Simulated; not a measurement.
# K2OsCl6, r2SCAN: a self-consistent calculation at fixed positions

Program: an electronic-structure code (development build), plane waves with its own PAW datasets. The cell is strained, with displaced atoms. It was generated, and needn't be a real material.

## Input

Lengths are in Å, energies in eV and positions fractional. Keys for the starting density, mixing and convergence are left out.

```yaml
crystal:
  lattice:
    - [0.031098, 4.969919, 5.031539]
    - [4.982326, 0.025467, 5.03717]
    - [5.021044, 5.014267, -0.013251]
  atoms:
    - { symbol: K, position: [0.280845, 0.288552, 0.20758] }
    - { symbol: K, position: [0.748505, 0.739752, 0.770577] }
    - { symbol: Os, position: [0.99534, 0.996465, 0.040512] }
    - { symbol: Cl, position: [0.73781, 0.247355, 0.215254] }
    - { symbol: Cl, position: [0.202841, 0.744051, 0.253428] }
    - { symbol: Cl, position: [0.216833, 0.778149, 0.747769] }
    - { symbol: Cl, position: [0.741271, 0.2243, 0.781413] }
    - { symbol: Cl, position: [0.224682, 0.239136, 0.761281] }
    - { symbol: Cl, position: [0.740857, 0.780187, 0.220034] }
kpoints:
  mp_grid: { grid: [3, 3, 3], shift: [0.5, 0.0, 0.5] }
magnetization:
  spin_polarized: false
scf:
  occupations: { method: gaussian, width: 0.0105 }
  lower_state_search: "off"
hamiltonian:
  pseudopotentials: { kind: paw }
  xc: r2scan
basis:
  ecutwfc: 500
```

## Result

- Free energy: -20994.4385 eV per cell, -2332.7154 eV per atom (its zero depends on the PAW datasets)
- Energy extrapolated to zero smearing: -20994.4375 eV per cell
- Valence electrons: 76
- k-points at the start of the run: 14
- Spin: not polarised

Electrons near each atom are the smooth valence density's integral over a sphere (radii in Å: K 1.40, Os 1.40, Cl 1.28). The spheres may overlap, only waves up to 11 Å⁻¹ are summed, and the values aren't ionic charges.

| Atom | Electrons |
|---|---|
| K 1 | 7.80 |
| K 2 | 7.78 |
| Os 3 | 14.99 |
| Cl 4 | 6.38 |
| Cl 5 | 6.41 |
| Cl 6 | 6.18 |
| Cl 7 | 6.20 |
| Cl 8 | 6.22 |
| Cl 9 | 6.23 |

Long-wave Fourier components of the smooth valence density, as the integral over the cell of the density times exp(-iG·r), in electrons:

| h k l | d, Å | Re | Im |
|---|---|---|---|
| 0 0 1 | 5.813 | 19.5 | -2.80 |
| 1 1 1 | 5.793 | 17.7 | -1.86 |
| 0 1 0 | 5.753 | 14.5 | 0.35 |
| 1 0 0 | 5.744 | 14.5 | 1.02 |
| 1 1 0 | 5.041 | 10.1 | 6.23 |
| 0 1 1 | 4.986 | 9.66 | -3.17 |
| 1 0 1 | 4.979 | 9.31 | 1.40 |
| 0 1 -1 | 3.549 | 12.4 | -1.25 |
| 1 1 2 | 3.548 | 12.7 | -6.69 |
| 1 0 -1 | 3.547 | 12.0 | 2.89 |
| 1 2 1 | 3.542 | 12.6 | -3.15 |
| 2 1 1 | 3.536 | 13.2 | -6.08 |
| 1 -1 0 | 3.499 | 13.4 | -1.07 |
| 1 1 -1 | 3.042 | 2.83 | 3.94 |

This state isn't known to be the ground state.
